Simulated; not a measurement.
# Fe2C2O6, PBE: a self-consistent calculation at fixed positions

Program: an electronic-structure code (development build), plane waves with its own PAW datasets. The cell matches entry 9014367 of the Crystallography Open Database, at 1.017 times its volume per atom.

## Input

Lengths are in Å, energies in eV and positions fractional. Keys for the starting density, mixing and convergence are left out.

```yaml
crystal:
  lattice:
    - [4.370204, 0.0, 0.0]
    - [-2.185102, 3.784708, 0.0]
    - [-2.185102, 1.261569, 4.196048]
  atoms:
    - { symbol: Fe, position: [0.0, 0.0, 0.0] }
    - { symbol: Fe, position: [0.5, 0.5, 0.5] }
    - { symbol: C, position: [0.25, 0.75, 0.75] }
    - { symbol: C, position: [0.75, 0.25, 0.25] }
    - { symbol: O, position: [0.5404, 0.75, 0.75] }
    - { symbol: O, position: [0.25, 0.0404, 0.75] }
    - { symbol: O, position: [0.9596, 0.4596, 0.75] }
    - { symbol: O, position: [0.4596, 0.25, 0.25] }
    - { symbol: O, position: [0.75, 0.9596, 0.25] }
    - { symbol: O, position: [0.0404, 0.5404, 0.25] }
kpoints:
  mp_grid: { grid: [5, 5, 4], shift: [0.5, 0.5, 0.5] }
magnetization:
  spin_polarized: false
scf:
  occupations: { method: fermi_dirac }
  lower_state_search: "off"
hamiltonian:
  pseudopotentials: { kind: paw }
  xc: pbe
total_charge: -1
basis:
  ecutwfc: 420
```

## Result

- Free energy: -12844.9840 eV per cell, -1284.4984 eV per atom (its zero depends on the PAW datasets)
- Energy extrapolated to zero smearing: -12844.9215 eV per cell
- Valence electrons: 77
- k-points at the start of the run: 30
- Spin: not polarised

Electrons near each atom are the smooth valence density's integral over a sphere (radii in Å: Fe 1.40, C 1.06, O 0.95). The spheres may overlap, only waves up to 11 Å⁻¹ are summed, and the values aren't ionic charges.

| Atom | Electrons |
|---|---|
| Fe 1 | 17.66 |
| Fe 2 | 17.66 |
| C 3 | 6.34 |
| C 4 | 6.34 |
| O 5 | 6.17 |
| O 6 | 6.17 |
| O 7 | 6.17 |
| O 8 | 6.17 |
| O 9 | 6.17 |
| O 10 | 6.17 |

Long-wave Fourier components of the smooth valence density, as its integral over the cell times exp(-iG·r), in electrons:

| h k l | d, Å | Re | Im |
|---|---|---|---|
| 0 1 1 | 3.244 | 14.8 | 0.00 |
| 1 0 -1 | 3.244 | 14.8 | 0.00 |
| 1 -1 0 | 3.244 | 14.8 | 0.00 |
| 0 1 -1 | 2.420 | 26.9 | 0.00 |
| 1 0 1 | 2.420 | 26.9 | 0.00 |
| 1 -1 -2 | 2.420 | 26.9 | 0.00 |
| 2 -1 -1 | 2.185 | 11.8 | 0.00 |
| 1 1 0 | 2.185 | 11.8 | 0.00 |
| 1 -2 -1 | 2.185 | 11.8 | 0.00 |
| 0 0 2 | 2.098 | -4.09 | 0.00 |
| 1 1 1 | 1.938 | 14.2 | 0.00 |
| 1 -2 -2 | 1.938 | -14.2 | 0.00 |
| 2 -1 0 | 1.938 | -14.2 | 0.00 |
| 2 -1 -2 | 1.938 | 14.2 | 0.00 |

This state isn't known to be the ground state.
